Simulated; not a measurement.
# Ce4Pb2Bi2, a composed functional: a self-consistent calculation at fixed positions

Program: an electronic-structure code (development build), plane waves with its own PAW datasets. The cell is a known structure type with other elements put in, at an estimated volume. It was generated, and needn't be a real material.

## Input

Lengths are in Å, energies in eV and positions fractional. Keys for the starting density, mixing and convergence are left out.

```yaml
crystal:
  lattice:
    - [3.943977, 4.772262, 0.0]
    - [3.943977, -4.772262, 0.0]
    - [-1.921455, 0.0, -5.823589]
  atoms:
    - { symbol: Ce, position: [0.961, 0.961, 0.462] }
    - { symbol: Ce, position: [0.551, 0.551, 0.472] }
    - { symbol: Ce, position: [0.173, 0.661, 0.124] }
    - { symbol: Ce, position: [0.661, 0.173, 0.124] }
    - { symbol: Pb, position: [0.12, 0.12, 0.0] }
    - { symbol: Pb, position: [0.641, 0.641, 0.022] }
    - { symbol: Bi, position: [0.505, 0.057, 0.58] }
    - { symbol: Bi, position: [0.057, 0.505, 0.58] }
kpoints:
  mp_grid: { grid: [3, 3, 3], shift: [0.0, 0.0, 0.0] }
magnetization:
  spin_polarized: false
scf:
  occupations: { method: fermi_dirac, width: 0.0132 }
  lower_state_search: "off"
hamiltonian:
  pseudopotentials: { kind: paw }
  xc: { exchange: { b88: 0.12, slater: 0.88 }, correlation: lyp }
basis:
  ecutwfc: 420
```

## Result

- Free energy: -72573.6271 eV per cell, -9071.7034 eV per atom (its zero depends on the PAW datasets)
- Energy extrapolated to zero smearing: -72573.6204 eV per cell
- Valence electrons: 106
- k-points at the start of the run: 10
- Spin: not polarised

Electrons near each atom are the smooth valence density's integral over a sphere (radii in Å: Ce 1.40, Pb 1.40, Bi 1.40). The spheres may overlap, only waves up to 11 Å⁻¹ are summed, and the values aren't ionic charges.

| Atom | Electrons |
|---|---|
| Ce 1 | 9.53 |
| Ce 2 | 9.53 |
| Ce 3 | 9.48 |
| Ce 4 | 9.48 |
| Pb 5 | 12.23 |
| Pb 6 | 12.34 |
| Bi 7 | 13.06 |
| Bi 8 | 13.06 |

Long-wave Fourier components of the smooth valence density, as its integral over the cell times exp(-iG·r), in electrons:

| h k l | d, Å | Re | Im |
|---|---|---|---|
| 0 1 0 | 5.893 | -0.08 | 1.82 |
| 1 0 0 | 5.893 | -0.08 | 1.82 |
| 0 0 1 | 5.824 | -3.41 | -6.10 |
| 1 -1 0 | 4.772 | -0.12 | 0.00 |
| 0 1 -1 | 4.772 | -2.32 | -0.93 |
| 1 0 -1 | 4.772 | -2.32 | -0.93 |
| 1 1 0 | 3.745 | -2.43 | -0.78 |
| 1 1 -1 | 3.726 | 5.92 | -1.04 |
| 0 1 1 | 3.710 | 4.16 | 0.29 |
| 1 0 1 | 3.710 | 4.16 | 0.29 |
| 1 -1 1 | 3.691 | 13.4 | -4.01 |
| 1 -1 -1 | 3.691 | 13.4 | 4.01 |
| 0 2 0 | 2.946 | 15.5 | -28.2 |
| 2 0 0 | 2.946 | 15.5 | -28.2 |

This state isn't known to be the ground state.
